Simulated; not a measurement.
# Na6P2Se8, r2SCAN: a self-consistent calculation at fixed positions

Program: an electronic-structure code (development build), plane waves with its own PAW datasets. The cell is a known structure type with other elements put in, at an estimated volume. It was generated, and needn't be a real material.

## Input

Lengths are in Å, energies in eV and positions fractional. Keys for the starting density, mixing and convergence are left out.

```yaml
crystal:
  lattice:
    - [7.278564, 0.0, 0.0]
    - [0.0, 7.278564, 0.0]
    - [0.0, 0.0, 7.408787]
  atoms:
    - { symbol: Na, position: [0.0, 0.5, 0.4281] }
    - { symbol: Na, position: [0.5, 0.0, 0.5719] }
    - { symbol: Na, position: [0.5, 0.0, 0.0719] }
    - { symbol: Na, position: [0.0, 0.5, 0.9281] }
    - { symbol: Na, position: [0.0, 0.0, 0.0] }
    - { symbol: Na, position: [0.5, 0.5, 0.5] }
    - { symbol: P, position: [0.0, 0.0, 0.5] }
    - { symbol: P, position: [0.5, 0.5, 0.0] }
    - { symbol: Se, position: [0.31409, 0.34547, 0.16605] }
    - { symbol: Se, position: [0.34547, 0.68591, 0.83395] }
    - { symbol: Se, position: [0.68591, 0.65453, 0.16605] }
    - { symbol: Se, position: [0.65453, 0.31409, 0.83395] }
    - { symbol: Se, position: [0.81409, 0.15453, 0.33395] }
    - { symbol: Se, position: [0.84547, 0.81409, 0.66605] }
    - { symbol: Se, position: [0.18591, 0.84547, 0.33395] }
    - { symbol: Se, position: [0.15453, 0.18591, 0.66605] }
kpoints:
  mp_grid: { grid: [3, 3, 3], shift: [0.5, 0.5, 0.0] }
magnetization:
  spin_polarized: false
scf:
  occupations: { method: fermi_dirac }
  lower_state_search: "off"
hamiltonian:
  pseudopotentials: { kind: paw }
  xc: r2scan
basis:
  ecutwfc: 500
```

## Result

- Free energy: -54289.2459 eV per cell, -3393.0779 eV per atom (its zero depends on the PAW datasets)
- Energy extrapolated to zero smearing: -54289.2459 eV per cell
- Valence electrons: 192
- k-points at the start of the run: 6
- Spin: not polarised

Electrons near each atom are the smooth valence density's integral over a sphere (radii in Å: Na 1.40, P 1.39, Se 1.40). The spheres may overlap, only waves up to 11 Å⁻¹ are summed, and the values aren't ionic charges.

| Atom | Electrons |
|---|---|
| Na 1 | 8.23 |
| Na 2 | 8.23 |
| Na 3 | 8.23 |
| Na 4 | 8.23 |
| Na 5 | 8.19 |
| Na 6 | 8.19 |
| P 7 | 5.40 |
| P 8 | 5.40 |
| Se 9 | 15.21 |
| Se 10 | 15.21 |
| Se 11 | 15.21 |
| Se 12 | 15.21 |
| Se 13 | 15.21 |
| Se 14 | 15.21 |
| Se 15 | 15.21 |
| Se 16 | 15.21 |

Long-wave Fourier components of the smooth valence density, as the integral over the cell of the density times exp(-iG·r), in electrons:

| h k l | d, Å | Re | Im |
|---|---|---|---|
| 0 1 1 | 5.192 | -18.0 | 0.00 |
| 0 1 -1 | 5.192 | -18.0 | 0.00 |
| 1 0 1 | 5.192 | -18.0 | 0.00 |
| 1 0 -1 | 5.192 | -18.0 | 0.00 |
| 1 1 0 | 5.147 | 15.7 | 0.00 |
| 1 -1 0 | 5.147 | 15.7 | 0.00 |
| 0 0 2 | 3.704 | -11.9 | 0.00 |
| 0 2 0 | 3.639 | -4.20 | 0.00 |
| 2 0 0 | 3.639 | -4.20 | 0.00 |
| 0 1 2 | 3.301 | 0.00 | -14.7 |
| 0 1 -2 | 3.301 | 0.00 | 14.7 |
| 1 0 2 | 3.301 | 0.00 | 14.7 |
| 1 0 -2 | 3.301 | 0.00 | -14.7 |
| 0 2 1 | 3.267 | 0.00 | -13.2 |

This state isn't known to be the ground state.
